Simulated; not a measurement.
# MnKRb2F6, r2SCAN +U: a self-consistent calculation at fixed positions

Program: an electronic-structure code (development build), plane waves with its own PAW datasets. The cell is a known structure type with other elements put in, then strained and with its atoms displaced. It was generated, and needn't be a real material.

## Input

Lengths are in Å, energies in eV and positions fractional. Keys for the starting density, mixing and convergence are left out.

```yaml
crystal:
  lattice:
    - [-0.105327, 4.490392, 4.600423]
    - [4.451103, -0.007028, 4.502125]
    - [4.398487, 4.339478, 0.045588]
  atoms:
    - { symbol: Mn, position: [0.01736, 0.998124, 0.992716] }
    - { symbol: K, position: [0.531379, 0.466346, 0.520295] }
    - { symbol: Rb, position: [0.259606, 0.270197, 0.245461] }
    - { symbol: Rb, position: [0.758856, 0.714436, 0.770306] }
    - { symbol: F, position: [0.186292, 0.237964, 0.832804] }
    - { symbol: F, position: [0.838565, 0.775685, 0.204852] }
    - { symbol: F, position: [0.837171, 0.229492, 0.175978] }
    - { symbol: F, position: [0.226992, 0.782809, 0.813126] }
    - { symbol: F, position: [0.259741, 0.788028, 0.178357] }
    - { symbol: F, position: [0.805834, 0.234263, 0.769536] }
kpoints:
  mp_grid: { grid: [4, 4, 4], shift: [0.0, 0.5, 0.5] }
magnetization:
  spin_polarized: false
scf:
  occupations: { method: gaussian, width: 0.0319 }
  lower_state_search: "off"
hamiltonian:
  pseudopotentials: { kind: paw }
  xc: r2scan
  hubbard:
    projectors: all-electron-ortho-atomic
    sites: [{ species: Mn, l: d, u_eff: 3.27 }]
basis:
  ecutwfc: 500
```

## Result

- Free energy: -16868.6434 eV per cell, -1686.8643 eV per atom (its zero depends on the PAW datasets)
- Energy extrapolated to zero smearing: -16868.6434 eV per cell
- Valence electrons: 84
- k-points at the start of the run: 32
- Spin: not polarised

Electrons near each atom are the smooth valence density's integral over a sphere (radii in Å: Mn 1.40, K 1.40, Rb 1.40, F 0.96). The spheres may overlap, only waves up to 11 Å⁻¹ are summed, and the values aren't ionic charges.

| Atom | Electrons |
|---|---|
| Mn 1 | 15.99 |
| K 2 | 7.89 |
| Rb 3 | 7.44 |
| Rb 4 | 7.45 |
| F 5 | 6.76 |
| F 6 | 6.77 |
| F 7 | 6.77 |
| F 8 | 6.79 |
| F 9 | 6.75 |
| F 10 | 6.76 |

Eigenvalues of the Hubbard occupation matrices (for one spin):

- Mn 1 3d: 0.10 0.20 0.23 0.99 1.00

Long-wave Fourier components of the smooth valence density, as its integral over the cell times exp(-iG·r), in electrons:

| h k l | d, Å | Re | Im |
|---|---|---|---|
| 1 0 0 | 5.303 | 18.0 | -1.77 |
| 0 1 0 | 5.151 | 9.43 | -1.76 |
| 1 1 1 | 5.138 | 16.0 | -1.67 |
| 0 0 1 | 5.068 | 21.0 | 1.58 |
| 1 1 0 | 4.527 | 20.9 | -6.23 |
| 0 1 1 | 4.475 | 21.0 | 0.52 |
| 1 0 1 | 4.415 | 19.8 | -5.70 |
| 2 1 1 | 3.212 | 16.4 | -2.75 |
| 1 0 -1 | 3.200 | 20.1 | -4.57 |
| 1 -1 0 | 3.200 | 14.2 | -1.60 |
| 1 2 1 | 3.165 | 14.9 | 3.51 |
| 0 1 -1 | 3.111 | 15.0 | 3.04 |
| 1 1 2 | 3.089 | 16.1 | -5.11 |
| 2 1 0 | 2.763 | 2.97 | -2.19 |

This state isn't known to be the ground state.
